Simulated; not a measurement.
# NiSnTh, PBE: a self-consistent calculation at fixed positions

Program: an electronic-structure code (development build), plane waves with its own PAW datasets. The cell is strained, with displaced atoms. It was generated, and needn't be a real material.

## Input

Lengths are in Å, energies in eV and positions fractional. Keys for the starting density, mixing and convergence are left out.

```yaml
crystal:
  lattice:
    - [-0.027751, 3.161537, 3.302985]
    - [3.338106, -0.070986, 3.34622]
    - [3.292126, 3.158793, -0.025006]
  atoms:
    - { symbol: Ni, position: [0.980342, 0.979903, 0.089449] }
    - { symbol: Sn, position: [0.243267, 0.214799, 0.308553] }
    - { symbol: Th, position: [0.744616, 0.726965, 0.819095] }
kpoints:
  mp_grid: { grid: [5, 5, 5], shift: [0.0, 0.0, 0.5] }
magnetization:
  spin_polarized: false
scf:
  occupations: { method: fermi_dirac }
  lower_state_search: "off"
hamiltonian:
  pseudopotentials: { kind: paw }
  xc: pbe
basis:
  ecutwfc: 420
```

## Result

- Free energy: -25099.5585 eV per cell, -8366.5195 eV per atom (its zero depends on the PAW datasets)
- Energy extrapolated to zero smearing: -25099.5518 eV per cell
- Valence electrons: 44
- k-points at the start of the run: 63
- Spin: not polarised

Electrons near each atom are the smooth valence density's integral over a sphere (radii in Å: Ni 1.38, Sn 1.40, Th 1.40). The spheres may overlap, only waves up to 11 Å⁻¹ are summed, and the values aren't ionic charges.

| Atom | Electrons |
|---|---|
| Ni 1 | 17.76 |
| Sn 2 | 12.41 |
| Th 3 | 8.58 |

Long-wave Fourier components of the smooth valence density, as its integral over the cell times exp(-iG·r), in electrons:

| h k l | d, Å | Re | Im |
|---|---|---|---|
| 0 1 0 | 3.856 | 16.3 | -1.98 |
| 1 0 0 | 3.789 | 15.2 | -2.24 |
| 0 0 1 | 3.784 | 11.6 | -12.0 |
| 1 1 1 | 3.744 | 13.9 | -0.35 |
| 1 1 0 | 3.337 | 0.69 | 0.40 |
| 0 1 1 | 3.328 | -0.27 | -3.42 |
| 1 0 1 | 3.195 | 0.64 | -1.56 |
| 1 2 1 | 2.362 | 20.0 | -1.67 |
| 1 0 -1 | 2.350 | 16.7 | 10.9 |
| 0 1 -1 | 2.332 | 15.9 | 12.0 |
| 1 -1 0 | 2.331 | 19.8 | -1.36 |
| 2 1 1 | 2.284 | 19.2 | -2.94 |
| 1 1 2 | 2.279 | 14.2 | -12.8 |
| 1 2 0 | 2.022 | 7.61 | 7.44 |

This state isn't known to be the ground state.
